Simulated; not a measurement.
# Cs2PrCl6Li, PBE: a self-consistent calculation at fixed positions

Program: an electronic-structure code (development build), plane waves with its own PAW datasets. The cell is a known structure type with other elements put in, at an estimated volume. It was generated, and needn't be a real material.

## Input

Lengths are in Å, energies in eV and positions fractional. Keys for the starting density, mixing and convergence are left out.

```yaml
crystal:
  lattice:
    - [0.0, 5.32834555, 5.32834555]
    - [5.32834555, 0.0, 5.32834555]
    - [5.32834555, 5.32834555, 0.0]
  atoms:
    - { symbol: Cs, position: [0.25, 0.25, 0.25] }
    - { symbol: Cs, position: [0.75, 0.75, 0.75] }
    - { symbol: Pr, position: [0.0, 0.0, 0.0] }
    - { symbol: Cl, position: [0.7561, 0.2439, 0.2439] }
    - { symbol: Cl, position: [0.2439, 0.7561, 0.2439] }
    - { symbol: Cl, position: [0.2439, 0.7561, 0.7561] }
    - { symbol: Cl, position: [0.7561, 0.2439, 0.7561] }
    - { symbol: Cl, position: [0.2439, 0.2439, 0.7561] }
    - { symbol: Cl, position: [0.7561, 0.7561, 0.2439] }
    - { symbol: Li, position: [0.5, 0.5, 0.5] }
kpoints:
  mp_grid: { grid: [3, 3, 3], shift: [0.0, 0.0, 0.0] }
magnetization:
  spin_polarized: true
scf:
  occupations: { method: fermi_dirac }
hamiltonian:
  pseudopotentials: { kind: paw }
  xc: pbe
total_charge: -1
basis:
  ecutwfc: 420
```

## Result

- Free energy: -24971.1741 eV per cell, -2497.1174 eV per atom (its zero depends on the PAW datasets)
- Energy extrapolated to zero smearing: -24971.0830 eV per cell
- Valence electrons: 77
- k-points at the start of the run: 14 (the crystal's symmetry wasn't imposed)
- Spin: collinear
- Total spin moment of the cell: about 2.9 μB

Electrons near each atom are the smooth valence density's integral over a sphere (radii in Å: Cs 1.40, Pr 1.40, Cl 1.28, Li 1.40). The spheres may overlap, only waves up to 11 Å⁻¹ are summed, and the values aren't ionic charges. The spin moments are the program's own, from other spheres that don't overlap.

| Atom | Electrons | Spin moment, μB |
|---|---|---|
| Cs 1 | 6.70 | 0.01 |
| Cs 2 | 6.70 | 0.01 |
| Pr 3 | 10.82 | 2.40 |
| Cl 4 | 6.29 | 0.00 |
| Cl 5 | 6.29 | 0.00 |
| Cl 6 | 6.29 | 0.00 |
| Cl 7 | 6.29 | 0.00 |
| Cl 8 | 6.29 | 0.00 |
| Cl 9 | 6.29 | 0.00 |
| Li 10 | 2.42 | 0.01 |

Long-wave Fourier components of the smooth valence density, as its integral over the cell times exp(-iG·r), in electrons:

| h k l | d, Å | Re | Im |
|---|---|---|---|
| 0 1 0 | 6.153 | 9.29 | 0.00 |
| 1 0 0 | 6.153 | 9.27 | 0.00 |
| 1 1 1 | 6.153 | 9.27 | 0.00 |
| 0 0 1 | 6.153 | 9.27 | 0.00 |
| 0 1 1 | 5.328 | 11.4 | 0.00 |
| 1 0 1 | 5.328 | 11.4 | 0.00 |
| 1 1 0 | 5.328 | 11.4 | 0.00 |
| 1 1 2 | 3.768 | 8.94 | 0.00 |
| 1 -1 0 | 3.768 | 8.96 | 0.00 |
| 0 1 -1 | 3.768 | 8.96 | 0.00 |
| 1 0 -1 | 3.768 | 8.94 | 0.00 |
| 1 2 1 | 3.768 | 8.96 | 0.00 |
| 2 1 1 | 3.768 | 8.94 | 0.00 |
| 0 2 1 | 3.213 | 4.21 | 0.00 |

This state isn't known to be the ground state. An open f shell has many self-consistent states, and a run often ends in a higher one.
